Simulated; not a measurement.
# Si4W4Ni4, LDA: a self-consistent calculation at fixed positions

Program: an electronic-structure code (development build), plane waves with its own PAW datasets. The cell is a known structure type with other elements put in, at an estimated volume. It was generated, and needn't be a real material.

## Input

Lengths are in Å, energies in eV and positions fractional. Keys for the starting density, mixing and convergence are left out.

```yaml
crystal:
  lattice:
    - [6.137104, 0.0, 0.0]
    - [0.0, 3.421609, 0.0]
    - [0.0, 0.0, 7.106008]
  atoms:
    - { symbol: Si, position: [0.765, 0.25, 0.623] }
    - { symbol: Si, position: [0.735, 0.75, 0.123] }
    - { symbol: Si, position: [0.265, 0.25, 0.877] }
    - { symbol: Si, position: [0.235, 0.75, 0.377] }
    - { symbol: W, position: [0.021, 0.25, 0.18], spin: 1.0 }
    - { symbol: W, position: [0.479, 0.75, 0.68], spin: 1.0 }
    - { symbol: W, position: [0.521, 0.25, 0.32], spin: 1.0 }
    - { symbol: W, position: [0.979, 0.75, 0.82], spin: 1.0 }
    - { symbol: Ni, position: [0.142, 0.25, 0.561], spin: 2.0 }
    - { symbol: Ni, position: [0.358, 0.75, 0.061], spin: 2.0 }
    - { symbol: Ni, position: [0.642, 0.25, 0.939], spin: 2.0 }
    - { symbol: Ni, position: [0.858, 0.75, 0.439], spin: 2.0 }
kpoints:
  mp_grid: { grid: [3, 5, 3], shift: [0.0, 0.0, 0.0] }
magnetization:
  spin_polarized: true
scf:
  occupations: { method: fermi_dirac }
hamiltonian:
  pseudopotentials: { kind: paw }
  xc: lda
basis:
  ecutwfc: 420
```

## Result

- Free energy: -66052.1688 eV per cell, -5504.3474 eV per atom (its zero depends on the PAW datasets)
- Energy extrapolated to zero smearing: -66052.0306 eV per cell
- Valence electrons: 144
- k-points at the start of the run: 12
- Spin: collinear, with every site's spin moment under 0.01 μB

Electrons near each atom are the smooth valence density's integral over a sphere (radii in Å: Si 1.40, W 1.40, Ni 1.38). The spheres may overlap, only waves up to 11 Å⁻¹ are summed, and the values aren't ionic charges.

| Atom | Electrons |
|---|---|
| Si 1 | 4.35 |
| Si 2 | 4.35 |
| Si 3 | 4.35 |
| Si 4 | 4.35 |
| W 5 | 12.57 |
| W 6 | 12.57 |
| W 7 | 12.57 |
| W 8 | 12.57 |
| Ni 9 | 18.41 |
| Ni 10 | 18.41 |
| Ni 11 | 18.41 |
| Ni 12 | 18.41 |

Long-wave Fourier components of the smooth valence density, as its integral over the cell times exp(-iG·r), in electrons:

| h k l | d, Å | Re | Im |
|---|---|---|---|
| 1 0 1 | 4.645 | -19.9 | 0.00 |
| 1 0 -1 | 4.645 | -19.9 | 0.00 |
| 0 0 2 | 3.553 | 20.2 | 0.00 |
| 0 1 1 | 3.083 | -3.39 | 0.00 |
| 0 1 -1 | 3.083 | 3.39 | 0.00 |
| 1 0 2 | 3.075 | -28.1 | 0.00 |
| 1 0 -2 | 3.075 | 28.1 | 0.00 |
| 2 0 0 | 3.069 | 12.7 | 0.00 |
| 2 0 1 | 2.817 | 12.5 | 0.00 |
| 2 0 -1 | 2.817 | -12.5 | 0.00 |
| 1 1 1 | 2.755 | 33.8 | 0.00 |
| 1 1 -1 | 2.755 | 33.8 | 0.00 |
| 1 -1 1 | 2.755 | -33.8 | 0.00 |
| 1 -1 -1 | 2.755 | -33.8 | 0.00 |

This state isn't known to be the ground state.
